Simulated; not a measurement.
# Lu4S8Rh2, r2SCAN: a self-consistent calculation at fixed positions

Program: an electronic-structure code (development build), plane waves with its own PAW datasets. The cell is disordered. It was generated, and needn't be a real material.

## Input

Lengths are in Å, energies in eV and positions fractional. Keys for the starting density, mixing and convergence are left out.

```yaml
crystal:
  lattice:
    - [7.005548, -0.639752, -0.120965]
    - [0.59531, 6.849902, -0.459967]
    - [0.479579, 0.41621, 7.134626]
  atoms:
    - { symbol: Lu, position: [0.26669, 0.085089, 0.42792] }
    - { symbol: Lu, position: [0.764971, 0.160286, 0.484593] }
    - { symbol: Lu, position: [0.523, 0.441294, 0.152424] }
    - { symbol: Lu, position: [0.823167, 0.727027, 0.841322] }
    - { symbol: S, position: [0.239849, 0.10087, 0.853307] }
    - { symbol: S, position: [0.756624, 0.164188, 0.907089] }
    - { symbol: S, position: [0.516868, 0.441868, 0.727996] }
    - { symbol: S, position: [0.508746, 0.968606, 0.083202] }
    - { symbol: S, position: [0.569641, 0.770919, 0.430219] }
    - { symbol: S, position: [0.983006, 0.014246, 0.12082] }
    - { symbol: S, position: [0.926338, 0.765983, 0.370897] }
    - { symbol: S, position: [0.224155, 0.752817, 0.126715] }
    - { symbol: Rh, position: [0.195863, 0.591565, 0.578795] }
    - { symbol: Rh, position: [0.068366, 0.396608, 0.056152] }
kpoints:
  mp_grid: { grid: [3, 3, 3], shift: [0.0, 0.0, 0.5] }
magnetization:
  spin_polarized: false
scf:
  occupations: { method: fermi_dirac }
  lower_state_search: "off"
hamiltonian:
  pseudopotentials: { kind: paw }
  xc: r2scan
basis:
  ecutwfc: 500
```

## Result

- Free energy: -79051.3541 eV per cell, -5646.5253 eV per atom (its zero depends on the PAW datasets)
- Energy extrapolated to zero smearing: -79051.1795 eV per cell
- Valence electrons: 182
- k-points at the start of the run: 14
- Spin: not polarised

Electrons near each atom are the smooth valence density's integral over a sphere (radii in Å: Lu 1.40, S 1.32, Rh 1.40). The spheres may overlap, only waves up to 11 Å⁻¹ are summed, and the values aren't ionic charges.

| Atom | Electrons |
|---|---|
| Lu 1 | 22.58 |
| Lu 2 | 22.60 |
| Lu 3 | 22.59 |
| Lu 4 | 22.52 |
| S 5 | 5.06 |
| S 6 | 5.20 |
| S 7 | 5.14 |
| S 8 | 5.12 |
| S 9 | 5.16 |
| S 10 | 5.25 |
| S 11 | 5.15 |
| S 12 | 5.19 |
| Rh 13 | 15.78 |
| Rh 14 | 15.83 |

Long-wave Fourier components of the smooth valence density, as its integral over the cell times exp(-iG·r), in electrons:

| h k l | d, Å | Re | Im |
|---|---|---|---|
| 0 0 1 | 7.156 | -6.53 | -13.3 |
| 1 0 0 | 7.029 | 2.66 | 3.23 |
| 0 1 0 | 6.891 | -4.84 | -10.9 |
| 1 0 1 | 5.129 | -13.2 | 28.6 |
| 0 1 -1 | 4.971 | -7.21 | 14.6 |
| 0 1 1 | 4.957 | -52.4 | 8.29 |
| 1 -1 0 | 4.928 | 12.2 | -8.73 |
| 1 1 0 | 4.913 | 2.39 | 14.6 |
| 1 0 -1 | 4.907 | 18.6 | -5.39 |
| 1 -1 1 | 4.123 | 20.7 | -5.40 |
| 1 1 1 | 4.106 | -27.2 | -22.6 |
| 1 -1 -1 | 3.998 | 25.1 | -1.99 |
| 1 1 -1 | 3.997 | -2.24 | 16.8 |
| 0 0 2 | 3.578 | 32.5 | 1.64 |

This state isn't known to be the ground state.
